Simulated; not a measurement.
# SrPt6GeTe, a composed functional: a self-consistent calculation at fixed positions

Program: an electronic-structure code (development build), plane waves with its own PAW datasets. The cell is a known structure type with other elements put in, at an estimated volume. It was generated, and needn't be a real material.

## Input

Lengths are in Å, energies in eV and positions fractional. Keys for the starting density, mixing and convergence are left out.

```yaml
crystal:
  lattice:
    - [2.849665, 4.935765, 0.0]
    - [-2.849665, 4.935765, 0.0]
    - [0.0, 0.0, 6.079927]
  atoms:
    - { symbol: Sr, position: [0.0, 0.0, 0.0] }
    - { symbol: Pt, position: [0.38, 0.625, 0.3111] }
    - { symbol: Pt, position: [0.995, 0.38, 0.3111] }
    - { symbol: Pt, position: [0.625, 0.995, 0.3111] }
    - { symbol: Pt, position: [0.995, 0.625, 0.6889] }
    - { symbol: Pt, position: [0.625, 0.38, 0.6889] }
    - { symbol: Pt, position: [0.38, 0.995, 0.6889] }
    - { symbol: Ge, position: [0.6667, 0.6666, 0.5] }
    - { symbol: Te, position: [0.3333, 0.3334, 0.5] }
kpoints:
  mp_grid: { grid: [2, 2, 2], shift: [0, 0, 0] }
magnetization:
  spin_polarized: false
scf:
  occupations: { method: cold, width: 0.0176 }
hamiltonian:
  pseudopotentials: { kind: paw }
  xc:
    exchange: pbe
    correlation: pbe
    exx: { coeff: 0.482, omega: 0.196 }
basis:
  ecutwfc: 420
```

## Result

The hybrid ran on the mesh above. Its free energy and density were then corrected to a 4×4×3 mesh, by adding the change that a PBE run showed between the two meshes.

- Free energy: -89982.4847 eV per cell, -9998.0539 eV per atom (its zero depends on the PAW datasets)
- Valence electrons: 148
- k-points at the start of the run: 6
- Spin: not polarised

Electrons near each atom are the smooth valence density's integral over a sphere (radii in Å: Sr 1.40, Pt 1.40, Ge 1.40, Te 1.40). The spheres may overlap, only waves up to 11 Å⁻¹ are summed, and the values aren't ionic charges.

| Atom | Electrons |
|---|---|
| Sr 1 | 8.20 |
| Pt 2 | 17.76 |
| Pt 3 | 17.75 |
| Pt 4 | 17.76 |
| Pt 5 | 17.76 |
| Pt 6 | 17.75 |
| Pt 7 | 17.76 |
| Ge 8 | 16.50 |
| Te 9 | 17.23 |

Long-wave Fourier components of the smooth valence density, as its integral over the cell times exp(-iG·r), in electrons:

| h k l | d, Å | Re | Im |
|---|---|---|---|
| 0 0 1 | 6.080 | -53.9 | 0.00 |
| 1 1 0 | 4.936 | -18.2 | -0.90 |
| 1 0 0 | 4.936 | -18.2 | 0.90 |
| 0 1 0 | 4.936 | -18.2 | 0.91 |
| 1 1 1 | 3.832 | 21.2 | 0.30 |
| 1 1 -1 | 3.832 | 21.1 | 0.31 |
| 1 0 1 | 3.832 | 21.2 | -0.30 |
| 1 0 -1 | 3.832 | 21.1 | -0.31 |
| 0 1 1 | 3.832 | 21.2 | -0.31 |
| 0 1 -1 | 3.832 | 21.2 | -0.31 |
| 0 0 2 | 3.040 | -23.6 | 0.00 |
| 2 1 0 | 2.850 | -6.53 | 0.00 |
| 1 2 0 | 2.850 | -6.46 | 0.00 |
| 1 -1 0 | 2.850 | -6.46 | 0.00 |

This state isn't known to be the ground state.
